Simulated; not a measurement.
# Nd4, a composed functional: a self-consistent calculation at fixed positions

Program: an electronic-structure code (development build), plane waves with its own PAW datasets. The cell is strained, with displaced atoms. It was generated, and needn't be a real material.

## Input

Lengths are in Å, energies in eV and positions fractional. Keys for the starting density, mixing and convergence are left out.

```yaml
crystal:
  lattice:
    - [5.646649, 3.267185, -0.367557]
    - [-1.924824, 3.340984, -0.068455]
    - [1.378509, 2.770595, 11.520761]
  atoms:
    - { symbol: Nd, position: [0.031152, 0.380553, 0.25198] }
    - { symbol: Nd, position: [0.547696, 0.87917, 0.245595] }
    - { symbol: Nd, position: [0.448639, 0.133713, 0.754713] }
    - { symbol: Nd, position: [0.953935, 0.629343, 0.74093] }
kpoints:
  mp_grid: { grid: [3, 5, 2], shift: [0.0, 0.0, 0.5] }
magnetization:
  spin_polarized: false
scf:
  occupations: { method: fermi_dirac }
  lower_state_search: "off"
hamiltonian:
  pseudopotentials: { kind: paw }
  xc: { exchange: rpw86, correlation: lda }
basis:
  ecutwfc: 420
```

## Result

- Free energy: -29828.3571 eV per cell, -7457.0893 eV per atom (its zero depends on the PAW datasets)
- Energy extrapolated to zero smearing: -29827.4213 eV per cell
- Valence electrons: 56
- k-points at the start of the run: 15
- Spin: not polarised

Electrons near each atom are the smooth valence density's integral over a sphere (radii in Å: Nd 1.40). The spheres may overlap, only waves up to 11 Å⁻¹ are summed, and the values aren't ionic charges.

| Atom | Electrons |
|---|---|
| Nd 1 | 11.50 |
| Nd 2 | 11.50 |
| Nd 3 | 11.50 |
| Nd 4 | 11.50 |

Long-wave Fourier components of the smooth valence density, as its integral over the cell times exp(-iG·r), in electrons:

| h k l | d, Å | Re | Im |
|---|---|---|---|
| 0 0 1 | 11.676 | -0.16 | -0.02 |
| 1 0 0 | 6.447 | 0.41 | 0.81 |
| 1 0 1 | 6.077 | 0.16 | -0.36 |
| 0 0 2 | 5.838 | -44.3 | -0.94 |
| 1 0 -1 | 5.292 | -2.67 | 0.03 |
| 1 0 2 | 4.727 | 0.38 | -1.54 |
| 1 0 -2 | 4.015 | -0.92 | 0.18 |
| 0 0 3 | 3.892 | 0.31 | 0.13 |
| 0 1 0 | 3.825 | -0.22 | -0.10 |
| 0 1 1 | 3.780 | 0.93 | -0.40 |
| 1 0 3 | 3.601 | 1.85 | 0.61 |
| 0 1 -1 | 3.505 | 0.47 | -0.17 |
| 0 1 2 | 3.405 | 1.54 | 0.57 |
| 1 -1 0 | 3.316 | -13.8 | -0.92 |

This state isn't known to be the ground state.
